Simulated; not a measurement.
# TbRbO2, LDA: a self-consistent calculation at fixed positions

Program: an electronic-structure code (development build), plane waves with its own PAW datasets. The cell is a known structure type with other elements put in, at an estimated volume. It was generated, and needn't be a real material.

## Input

Lengths are in Å, energies in eV and positions fractional. Keys for the starting density, mixing and convergence are left out.

```yaml
crystal:
  lattice:
    - [3.4724218, 0.0, 0.0]
    - [-1.7362109, 3.00721256, 0.0]
    - [-1.7362109, 1.00240419, 6.32851731]
  atoms:
    - { symbol: Tb, position: [0.5, 0.5, 0.5] }
    - { symbol: Rb, position: [0.0, 0.0, 0.0] }
    - { symbol: O, position: [0.22, 0.78, 0.66] }
    - { symbol: O, position: [0.78, 0.22, 0.34] }
kpoints:
  mp_grid: { grid: [6, 6, 3], shift: [0.0, 0.0, 0.0] }
magnetization:
  spin_polarized: false
scf:
  occupations: { method: gaussian, width: 0.016 }
  lower_state_search: "off"
hamiltonian:
  pseudopotentials: { kind: paw }
  xc: lda
basis:
  ecutwfc: 420
```

## Result

- Free energy: -14015.1858 eV per cell, -3503.7965 eV per atom (its zero depends on the PAW datasets)
- Energy extrapolated to zero smearing: -14015.1824 eV per cell
- Valence electrons: 40
- k-points at the start of the run: 34
- Spin: not polarised

Electrons near each atom are the smooth valence density's integral over a sphere (radii in Å: Tb 1.40, Rb 1.40, O 0.95). The spheres may overlap, only waves up to 11 Å⁻¹ are summed, and the values aren't ionic charges.

| Atom | Electrons |
|---|---|
| Tb 1 | 17.21 |
| Rb 2 | 7.51 |
| O 3 | 5.64 |
| O 4 | 5.64 |

Long-wave Fourier components of the smooth valence density, as its integral over the cell times exp(-iG·r), in electrons:

| h k l | d, Å | Re | Im |
|---|---|---|---|
| 0 0 1 | 6.329 | -15.5 | 0.00 |
| 0 0 2 | 3.164 | 12.5 | 0.00 |
| 0 1 0 | 2.970 | -5.72 | 0.00 |
| 1 0 0 | 2.970 | -5.72 | 0.00 |
| 1 -1 -1 | 2.970 | -5.72 | 0.00 |
| 0 1 1 | 2.867 | 6.95 | 0.00 |
| 1 -1 0 | 2.867 | 6.95 | 0.00 |
| 1 0 -1 | 2.867 | 6.95 | 0.00 |
| 0 1 -1 | 2.540 | 19.2 | 0.00 |
| 1 0 1 | 2.540 | 19.2 | 0.00 |
| 1 -1 -2 | 2.540 | 19.2 | 0.00 |
| 0 1 2 | 2.357 | -0.67 | 0.00 |
| 1 0 -2 | 2.357 | -0.67 | 0.00 |
| 1 -1 1 | 2.357 | -0.66 | 0.00 |

This state isn't known to be the ground state.
